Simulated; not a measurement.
# Se4Cm2, r2SCAN0: a self-consistent calculation at fixed positions

Program: an electronic-structure code (development build), plane waves with its own PAW datasets. The cell is strained, with displaced atoms. It was generated, and needn't be a real material.

## Input

Lengths are in Å, energies in eV and positions fractional. Keys for the starting density, mixing and convergence are left out.

```yaml
crystal:
  lattice:
    - [4.039945, 0.011877, -0.003762]
    - [0.011877, 4.098452, -0.024749]
    - [-0.007686, -0.050567, 8.345193]
  atoms:
    - { symbol: Se, position: [0.029888, 0.00588, 0.011015] }
    - { symbol: Se, position: [0.506574, 0.462657, 0.988798] }
    - { symbol: Se, position: [0.466011, 0.972275, 0.629179] }
    - { symbol: Se, position: [0.935977, 0.468128, 0.350266] }
    - { symbol: Cm, position: [0.428513, 0.941654, 0.277594], spin: 7.0 }
    - { symbol: Cm, position: [0.046078, 0.438597, 0.769168], spin: 7.0 }
kpoints:
  mp_grid: { grid: [3, 3, 1], shift: [0, 0, 0] }
magnetization:
  spin_polarized: true
scf:
  occupations: { method: fermi_dirac }
  lower_state_search: full
hamiltonian:
  pseudopotentials: { kind: paw }
  xc: r2scan0
basis:
  ecutwfc: 500
```

## Result

The hybrid ran on the mesh above. Its free energy and density were then corrected to a 5×5×2 mesh, by adding the change that an r2SCAN run showed between the two meshes.

- Free energy: -54304.2400 eV per cell, -9050.7067 eV per atom (its zero depends on the PAW datasets)
- Valence electrons: 100
- Spin: collinear
- Total spin moment of the cell: about 13.7 μB

Electrons near each atom are the smooth valence density's integral over a sphere (radii in Å: Se 1.40, Cm 1.40). The spheres may overlap, only waves up to 11 Å⁻¹ are summed, and the values aren't ionic charges. The spin moments are the program's own, from other spheres that don't overlap.

| Atom | Electrons | Spin moment, μB |
|---|---|---|
| Se 1 | 15.16 | -0.14 |
| Se 2 | 15.19 | -0.13 |
| Se 3 | 15.17 | -0.09 |
| Se 4 | 15.20 | -0.09 |
| Cm 5 | 15.30 | 6.76 |
| Cm 6 | 15.42 | 6.64 |

Long-wave Fourier components of the smooth valence density, as its integral over the cell times exp(-iG·r), in electrons:

| h k l | d, Å | Re | Im |
|---|---|---|---|
| 0 0 1 | 8.345 | 9.87 | -1.08 |
| 0 0 2 | 4.172 | -2.94 | 6.63 |
| 0 1 0 | 4.098 | 0.45 | -3.98 |
| 1 0 0 | 4.040 | -0.21 | -8.36 |
| 0 1 -1 | 3.696 | -9.03 | -0.44 |
| 0 1 1 | 3.661 | 0.89 | -8.52 |
| 1 0 -1 | 3.639 | 0.52 | -3.64 |
| 1 0 1 | 3.634 | 8.44 | -1.09 |
| 0 1 -2 | 2.942 | -0.78 | 20.8 |
| 0 1 2 | 2.906 | 7.04 | -24.6 |
| 1 0 -2 | 2.905 | 1.23 | -12.6 |
| 1 0 2 | 2.900 | -8.03 | 19.9 |
| 1 1 0 | 2.885 | -13.3 | -18.0 |
| 1 -1 0 | 2.869 | -16.5 | -2.10 |

This state isn't known to be the ground state. An open f shell has many self-consistent states, and a run often ends in a higher one.
